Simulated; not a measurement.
# Hg2Se2, RPBE with spin-orbit coupling: a self-consistent calculation at fixed positions

Program: an electronic-structure code (development build), plane waves with its own PAW datasets. The cell is strained, with displaced atoms. It was generated, and needn't be a real material.

## Input

Lengths are in Å, energies in eV and positions fractional. Keys for the starting density, mixing and convergence are left out.

```yaml
crystal:
  lattice:
    - [-3.255926, 6.06511, 3.168274]
    - [3.078653, -0.007672, 3.006346]
    - [3.050626, 2.919728, 0.020354]
  atoms:
    - { symbol: Hg, position: [0.989099, 0.972289, 0.016026] }
    - { symbol: Hg, position: [0.48103, 0.55956, 0.954153] }
    - { symbol: Se, position: [0.149874, 0.379859, 0.230903] }
    - { symbol: Se, position: [0.61309, 0.868929, 0.242935] }
kpoints:
  mp_grid: { grid: [3, 5, 5], shift: [0.5, 0.5, 0.0] }
magnetization:
  noncollinear: true
  spin_orbit: true
scf:
  occupations: { method: fermi_dirac }
hamiltonian:
  pseudopotentials: { kind: paw_fr }
  xc: rpbe
basis:
  ecutwfc: 420
```

## Result

- Free energy: -38688.1520 eV per cell, -9672.0380 eV per atom (its zero depends on the PAW datasets)
- Energy extrapolated to zero smearing: -38688.1502 eV per cell
- Valence electrons: 72
- k-points at the start of the run: 38
- Spin: spinor wavefunctions, with every site's spin moment under 0.01 μB

Electrons near each atom are the smooth valence density's integral over a sphere (radii in Å: Hg 1.40, Se 1.40). The spheres may overlap, only waves up to 11 Å⁻¹ are summed, and the values aren't ionic charges.

| Atom | Electrons |
|---|---|
| Hg 1 | 18.56 |
| Hg 2 | 18.76 |
| Se 3 | 15.11 |
| Se 4 | 15.09 |

Long-wave Fourier components of the smooth valence density, as its integral over the cell times exp(-iG·r), in electrons:

| h k l | d, Å | Re | Im |
|---|---|---|---|
| 1 0 0 | 7.235 | -2.42 | -3.23 |
| 0 1 1 | 3.677 | -0.01 | 2.22 |
| 0 1 0 | 3.622 | 0.17 | 8.25 |
| 2 0 0 | 3.618 | 26.1 | -18.2 |
| 1 0 1 | 3.547 | -0.18 | -4.76 |
| 1 -1 0 | 3.491 | 27.2 | 28.8 |
| 1 1 1 | 3.482 | 26.6 | 26.0 |
| 0 0 1 | 3.447 | 29.0 | -21.0 |
| 1 -1 -1 | 3.107 | 3.49 | 5.35 |
| 1 1 0 | 3.035 | 2.78 | 0.66 |
| 2 0 1 | 2.975 | 1.89 | 6.67 |
| 2 -1 0 | 2.816 | 4.81 | -10.3 |
| 1 0 -1 | 2.805 | 1.93 | 1.47 |
| 2 1 1 | 2.782 | 3.18 | -2.61 |

This state isn't known to be the ground state.
